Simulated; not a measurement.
# LaPd2Os, RPBE: a self-consistent calculation at fixed positions

Program: an electronic-structure code (development build), plane waves with its own PAW datasets. The cell is a known structure type with other elements put in, then strained and with its atoms displaced. It was generated, and needn't be a real material.

## Input

Lengths are in Å, energies in eV and positions fractional. Keys for the starting density, mixing and convergence are left out.

```yaml
crystal:
  lattice:
    - [4.059554, 0.086678, -0.039247]
    - [-1.954712, 3.372227, 0.049324]
    - [-2.053708, 1.137956, 5.135462]
  atoms:
    - { symbol: La, position: [0.991056, 0.005375, 0.990004] }
    - { symbol: Pd, position: [0.191313, 0.805756, 0.586975] }
    - { symbol: Pd, position: [0.80697, 0.203186, 0.413044] }
    - { symbol: Os, position: [0.524482, 0.503395, 0.506229] }
kpoints:
  mp_grid: { grid: [5, 5, 4], shift: [0.5, 0.5, 0.0] }
magnetization:
  spin_polarized: false
scf:
  occupations: { method: gaussian, width: 0.018 }
  lower_state_search: "off"
hamiltonian:
  pseudopotentials: { kind: paw }
  xc: rpbe
basis:
  ecutwfc: 420
```

## Result

- Free energy: -31615.0256 eV per cell, -7903.7564 eV per atom (its zero depends on the PAW datasets)
- Energy extrapolated to zero smearing: -31615.0255 eV per cell
- Valence electrons: 63
- k-points at the start of the run: 51
- Spin: not polarised

Electrons near each atom are the smooth valence density's integral over a sphere (radii in Å: La 1.40, Pd 1.40, Os 1.40). The spheres may overlap, only waves up to 11 Å⁻¹ are summed, and the values aren't ionic charges.

| Atom | Electrons |
|---|---|
| La 1 | 8.29 |
| Pd 2 | 18.35 |
| Pd 3 | 18.34 |
| Os 4 | 15.74 |

Long-wave Fourier components of the smooth valence density, as its integral over the cell times exp(-iG·r), in electrons:

| h k l | d, Å | Re | Im |
|---|---|---|---|
| 0 0 1 | 5.105 | -31.8 | 1.00 |
| 1 0 0 | 3.457 | 3.85 | 1.93 |
| 1 -1 -1 | 3.358 | 3.08 | 1.35 |
| 0 1 0 | 3.319 | 2.59 | -0.17 |
| 1 0 -1 | 3.235 | -5.13 | -1.26 |
| 0 1 1 | 3.138 | -4.51 | 0.06 |
| 1 -1 0 | 3.095 | -4.88 | -1.49 |
| 1 0 1 | 2.595 | 14.2 | -1.10 |
| 1 -1 -2 | 2.584 | 14.8 | -0.38 |
| 0 0 2 | 2.552 | 19.3 | -0.21 |
| 0 1 -1 | 2.525 | 14.6 | -0.26 |
| 1 0 -2 | 2.330 | 13.7 | 0.48 |
| 0 1 2 | 2.300 | 13.4 | 0.34 |
| 1 -1 1 | 2.254 | 13.1 | 1.98 |

This state isn't known to be the ground state.
